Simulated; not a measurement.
# Ge8Li3Ca4, a composed functional: a self-consistent calculation at fixed positions

Program: an electronic-structure code (development build), plane waves with its own PAW datasets. The cell is a crystal's, with a point defect. It was generated, and needn't be a real material.

## Input

Lengths are in Å, energies in eV and positions fractional. Keys for the starting density, mixing and convergence are left out.

```yaml
crystal:
  lattice:
    - [8.002901, 0.081107, 0.089793]
    - [0.038623, 3.891952, 0.039434]
    - [0.120286, 0.110933, 10.927]
  atoms:
    - { symbol: Ge, position: [0.2432, 0.283429, 0.436762] }
    - { symbol: Ge, position: [0.259383, 0.795747, 0.926603] }
    - { symbol: Ge, position: [0.727122, 0.218672, 0.077906] }
    - { symbol: Ge, position: [0.777026, 0.774163, 0.574868] }
    - { symbol: Li, position: [0.986514, 0.257275, 0.604034] }
    - { symbol: Li, position: [0.517939, 0.714482, 0.121432] }
    - { symbol: Li, position: [0.01645, 0.767285, 0.387962] }
    - { symbol: Ge, position: [0.646518, 0.256911, 0.680422] }
    - { symbol: Ge, position: [0.831478, 0.754557, 0.19201] }
    - { symbol: Ge, position: [0.154016, 0.261224, 0.832328] }
    - { symbol: Ge, position: [0.331263, 0.758954, 0.320866] }
    - { symbol: Ca, position: [0.131944, 0.280829, 0.128083] }
    - { symbol: Ca, position: [0.348042, 0.727152, 0.64893] }
    - { symbol: Ca, position: [0.622482, 0.285307, 0.354291] }
    - { symbol: Ca, position: [0.881531, 0.745329, 0.867935] }
kpoints:
  mp_grid: { grid: [3, 5, 2], shift: [0.0, 0.5, 0.0] }
magnetization:
  spin_polarized: false
scf:
  occupations: { method: fermi_dirac }
  lower_state_search: "off"
hamiltonian:
  pseudopotentials: { kind: paw }
  xc: { exchange: slater, correlation: lyp }
basis:
  ecutwfc: 420
```

## Result

- Free energy: -41054.2124 eV per cell, -2736.9475 eV per atom (its zero depends on the PAW datasets)
- Energy extrapolated to zero smearing: -41054.1413 eV per cell
- Valence electrons: 161
- k-points at the start of the run: 16
- Spin: not polarised

Electrons near each atom are the smooth valence density's integral over a sphere (radii in Å: Ge 1.40, Li 1.40, Ca 1.40). The spheres may overlap, only waves up to 11 Å⁻¹ are summed, and the values aren't ionic charges.

| Atom | Electrons |
|---|---|
| Ge 1 | 13.06 |
| Ge 2 | 13.09 |
| Ge 3 | 13.01 |
| Ge 4 | 12.98 |
| Li 5 | 2.78 |
| Li 6 | 2.83 |
| Li 7 | 2.81 |
| Ge 8 | 12.92 |
| Ge 9 | 13.06 |
| Ge 10 | 13.19 |
| Ge 11 | 13.09 |
| Ca 12 | 8.45 |
| Ca 13 | 8.47 |
| Ca 14 | 8.48 |
| Ca 15 | 8.43 |

Long-wave Fourier components of the smooth valence density, as its integral over the cell times exp(-iG·r), in electrons:

| h k l | d, Å | Re | Im |
|---|---|---|---|
| 0 0 1 | 10.923 | -1.31 | -2.08 |
| 1 0 0 | 8.000 | 3.36 | -2.00 |
| 1 0 1 | 6.523 | 18.7 | 3.25 |
| 1 0 -1 | 6.388 | 13.2 | -3.56 |
| 0 0 2 | 5.462 | -5.21 | -1.37 |
| 1 0 2 | 4.558 | 49.7 | 0.15 |
| 1 0 -2 | 4.465 | -42.6 | -8.06 |
| 2 0 0 | 4.000 | -57.4 | -2.18 |
| 0 1 0 | 3.891 | -0.01 | 2.12 |
| 2 0 1 | 3.783 | 10.0 | -3.86 |
| 2 0 -1 | 3.730 | -11.1 | -6.80 |
| 0 1 1 | 3.688 | 9.96 | 1.42 |
| 0 1 -1 | 3.642 | -0.21 | -1.17 |
| 0 0 3 | 3.641 | 0.56 | 2.90 |

This state isn't known to be the ground state.
